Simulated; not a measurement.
# Hf4Au8, r2SCAN: a self-consistent calculation at fixed positions

Program: an electronic-structure code (development build), plane waves with its own PAW datasets. The cell is a known structure type with other elements put in, at an estimated volume. It was generated, and needn't be a real material.

## Input

Lengths are in Å, energies in eV and positions fractional. Keys for the starting density, mixing and convergence are left out.

```yaml
crystal:
  lattice:
    - [2.79381, 4.839019, 0.0]
    - [-2.79381, 4.839019, 0.0]
    - [0.0, 0.0, 9.200585]
  atoms:
    - { symbol: Hf, position: [0.33333, 0.33334, 0.06681] }
    - { symbol: Hf, position: [0.66667, 0.66666, 0.56681] }
    - { symbol: Hf, position: [0.33333, 0.33334, 0.43319] }
    - { symbol: Hf, position: [0.66667, 0.66666, 0.93319] }
    - { symbol: Au, position: [0.0, 0.0, 0.0] }
    - { symbol: Au, position: [0.0, 0.0, 0.5] }
    - { symbol: Au, position: [0.33977, 0.83011, 0.25] }
    - { symbol: Au, position: [0.16988, 0.16989, 0.75] }
    - { symbol: Au, position: [0.83012, 0.33976, 0.25] }
    - { symbol: Au, position: [0.66023, 0.16989, 0.75] }
    - { symbol: Au, position: [0.83012, 0.83011, 0.25] }
    - { symbol: Au, position: [0.16988, 0.66024, 0.75] }
kpoints:
  mp_grid: { grid: [4, 4, 2], shift: [0.0, 0.0, 0.0] }
magnetization:
  spin_polarized: false
scf:
  occupations: { method: gaussian, width: 0.0143 }
  lower_state_search: "off"
hamiltonian:
  pseudopotentials: { kind: paw }
  xc: r2scan
basis:
  ecutwfc: 500
```

## Result

- Free energy: -168240.5712 eV per cell, -14020.0476 eV per atom (its zero depends on the PAW datasets)
- Energy extrapolated to zero smearing: -168240.5690 eV per cell
- Valence electrons: 256
- k-points at the start of the run: 8
- Spin: not polarised

Electrons near each atom are the smooth valence density's integral over a sphere (radii in Å: Hf 1.40, Au 1.40). The spheres may overlap, only waves up to 11 Å⁻¹ are summed, and the values aren't ionic charges.

| Atom | Electrons |
|---|---|
| Hf 1 | 23.55 |
| Hf 2 | 23.55 |
| Hf 3 | 23.55 |
| Hf 4 | 23.55 |
| Au 5 | 17.88 |
| Au 6 | 17.88 |
| Au 7 | 17.91 |
| Au 8 | 17.91 |
| Au 9 | 17.91 |
| Au 10 | 17.91 |
| Au 11 | 17.91 |
| Au 12 | 17.91 |

Long-wave Fourier components of the smooth valence density, as its integral over the cell times exp(-iG·r), in electrons:

| h k l | d, Å | Re | Im |
|---|---|---|---|
| 0 1 0 | 4.839 | 1.31 | 0.00 |
| 1 0 0 | 4.839 | 1.31 | 0.00 |
| 1 1 0 | 4.839 | 1.31 | 0.00 |
| 0 0 2 | 4.600 | -4.43 | 0.00 |
| 0 1 1 | 4.283 | -2.40 | 0.00 |
| 0 1 -1 | 4.283 | 2.40 | 0.00 |
| 1 0 1 | 4.283 | -2.40 | 0.00 |
| 1 0 -1 | 4.283 | 2.40 | 0.00 |
| 1 1 1 | 4.283 | 2.40 | 0.00 |
| 1 1 -1 | 4.283 | -2.40 | 0.00 |
| 0 1 2 | 3.334 | -9.88 | 0.00 |
| 0 1 -2 | 3.334 | -9.88 | 0.00 |
| 1 0 2 | 3.334 | -9.88 | 0.00 |
| 1 0 -2 | 3.334 | -9.88 | 0.00 |

This state isn't known to be the ground state.
